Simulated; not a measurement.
# Hg2In2, a composed functional: a self-consistent calculation at fixed positions

Program: an electronic-structure code (development build), plane waves with its own PAW datasets. The cell is strained, with displaced atoms. It was generated, and needn't be a real material.

## Input

Lengths are in Å, energies in eV and positions fractional. Keys for the starting density, mixing and convergence are left out.

```yaml
crystal:
  lattice:
    - [3.58584, 1.955384, -4.146559]
    - [-1.771641, 3.01209, 0.054919]
    - [1.86427, 1.134756, 4.279576]
  atoms:
    - { symbol: Hg, position: [0.000269, 0.997444, 0.036713] }
    - { symbol: Hg, position: [0.528427, 0.506431, 0.495437] }
    - { symbol: In, position: [0.020918, 0.463094, 0.524944] }
    - { symbol: In, position: [0.494095, 0.003604, 0.990778] }
kpoints:
  mp_grid: { grid: [3, 5, 4], shift: [0.0, 0.5, 0.5] }
magnetization:
  spin_polarized: false
scf:
  occupations: { method: cold, width: 0.0126 }
  lower_state_search: "off"
hamiltonian:
  pseudopotentials: { kind: paw }
  xc: { exchange: rpbe, correlation: lyp }
basis:
  ecutwfc: 420
```

## Result

- Free energy: -38831.3055 eV per cell, -9707.8264 eV per atom (its zero depends on the PAW datasets)
- Energy extrapolated to zero smearing: -38831.3055 eV per cell
- Valence electrons: 66
- k-points at the start of the run: 30
- Spin: not polarised

Electrons near each atom are the smooth valence density's integral over a sphere (radii in Å: Hg 1.40, In 1.40). The spheres may overlap, only waves up to 11 Å⁻¹ are summed, and the values aren't ionic charges.

| Atom | Electrons |
|---|---|
| Hg 1 | 18.70 |
| Hg 2 | 18.69 |
| In 3 | 11.50 |
| In 4 | 11.49 |

Long-wave Fourier components of the smooth valence density, as its integral over the cell times exp(-iG·r), in electrons:

| h k l | d, Å | Re | Im |
|---|---|---|---|
| 1 0 0 | 5.519 | 0.19 | 1.21 |
| 0 0 1 | 4.557 | -0.31 | -2.01 |
| 1 0 -1 | 4.231 | 11.2 | 0.28 |
| 0 1 0 | 3.493 | 0.23 | -1.36 |
| 1 0 1 | 3.070 | 9.97 | -3.39 |
| 1 -1 0 | 2.991 | 10.3 | 0.28 |
| 1 1 0 | 2.914 | 9.44 | -3.33 |
| 0 1 1 | 2.787 | 37.3 | -1.86 |
| 2 0 -1 | 2.782 | 0.60 | 7.90 |
| 2 0 0 | 2.760 | 36.2 | -5.40 |
| 0 1 -1 | 2.758 | 36.2 | 4.11 |
| 1 -1 -1 | 2.737 | -0.25 | 2.92 |
| 1 1 -1 | 2.652 | -0.21 | 7.45 |
| 1 0 -2 | 2.389 | -0.84 | 8.27 |

This state isn't known to be the ground state.
